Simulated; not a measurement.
# P2F6, PBE: a self-consistent calculation at fixed positions

Program: an electronic-structure code (development build), plane waves with its own PAW datasets. The cell is a known structure type with other elements put in, at an estimated volume. It was generated, and needn't be a real material.

## Input

Lengths are in Å, energies in eV and positions fractional. Keys for the starting density, mixing and convergence are left out.

```yaml
crystal:
  lattice:
    - [2.341963, 3.529504, 0.0]
    - [2.341963, -3.529504, 0.0]
    - [0.0, 0.0, -6.869759]
  atoms:
    - { symbol: P, position: [0.2138, 0.7862, 0.75] }
    - { symbol: P, position: [0.7862, 0.2138, 0.25] }
    - { symbol: F, position: [0.6004, 0.7056, 0.75] }
    - { symbol: F, position: [0.7056, 0.6004, 0.25] }
    - { symbol: F, position: [0.0338, 0.4458, 0.9315] }
    - { symbol: F, position: [0.0338, 0.4458, 0.5685] }
    - { symbol: F, position: [0.4458, 0.0338, 0.0685] }
    - { symbol: F, position: [0.4458, 0.0338, 0.4315] }
kpoints:
  mp_grid: { grid: [5, 5, 3], shift: [0.0, 0.0, 0.0] }
magnetization:
  spin_polarized: false
scf:
  occupations: { method: fermi_dirac, width: 0.0439 }
  lower_state_search: "off"
hamiltonian:
  pseudopotentials: { kind: paw }
  xc: pbe
basis:
  ecutwfc: 420
```

## Result

- Free energy: -6360.4730 eV per cell, -795.0591 eV per atom (its zero depends on the PAW datasets)
- Energy extrapolated to zero smearing: -6360.4730 eV per cell
- Valence electrons: 52
- k-points at the start of the run: 18
- Spin: not polarised

Electrons near each atom are the smooth valence density's integral over a sphere (radii in Å: P 1.39, F 0.96). The spheres may overlap, only waves up to 11 Å⁻¹ are summed, and the values aren't ionic charges.

| Atom | Electrons |
|---|---|
| P 1 | 4.83 |
| P 2 | 4.83 |
| F 3 | 6.68 |
| F 4 | 6.68 |
| F 5 | 6.67 |
| F 6 | 6.67 |
| F 7 | 6.67 |
| F 8 | 6.67 |

Long-wave Fourier components of the smooth valence density, as the integral over the cell of the density times exp(-iG·r), in electrons:

| h k l | d, Å | Re | Im |
|---|---|---|---|
| 0 1 0 | 3.903 | -5.06 | 2.71 |
| 1 0 0 | 3.903 | -5.06 | 2.71 |
| 1 -1 0 | 3.530 | -14.1 | 0.00 |
| 0 0 2 | 3.435 | -0.30 | 0.00 |
| 0 1 1 | 3.393 | -5.10 | -6.08 |
| 0 1 -1 | 3.393 | 5.10 | 6.08 |
| 1 0 1 | 3.393 | 5.10 | 6.08 |
| 1 0 -1 | 3.393 | -5.10 | -6.08 |
| 1 -1 1 | 3.139 | -10.2 | 0.00 |
| 1 -1 -1 | 3.139 | 10.2 | 0.00 |
| 0 1 2 | 2.579 | 4.92 | -11.1 |
| 0 1 -2 | 2.579 | 4.92 | -11.1 |
| 1 0 2 | 2.579 | 4.92 | -11.1 |
| 1 0 -2 | 2.579 | 4.92 | -11.1 |

This state isn't known to be the ground state.
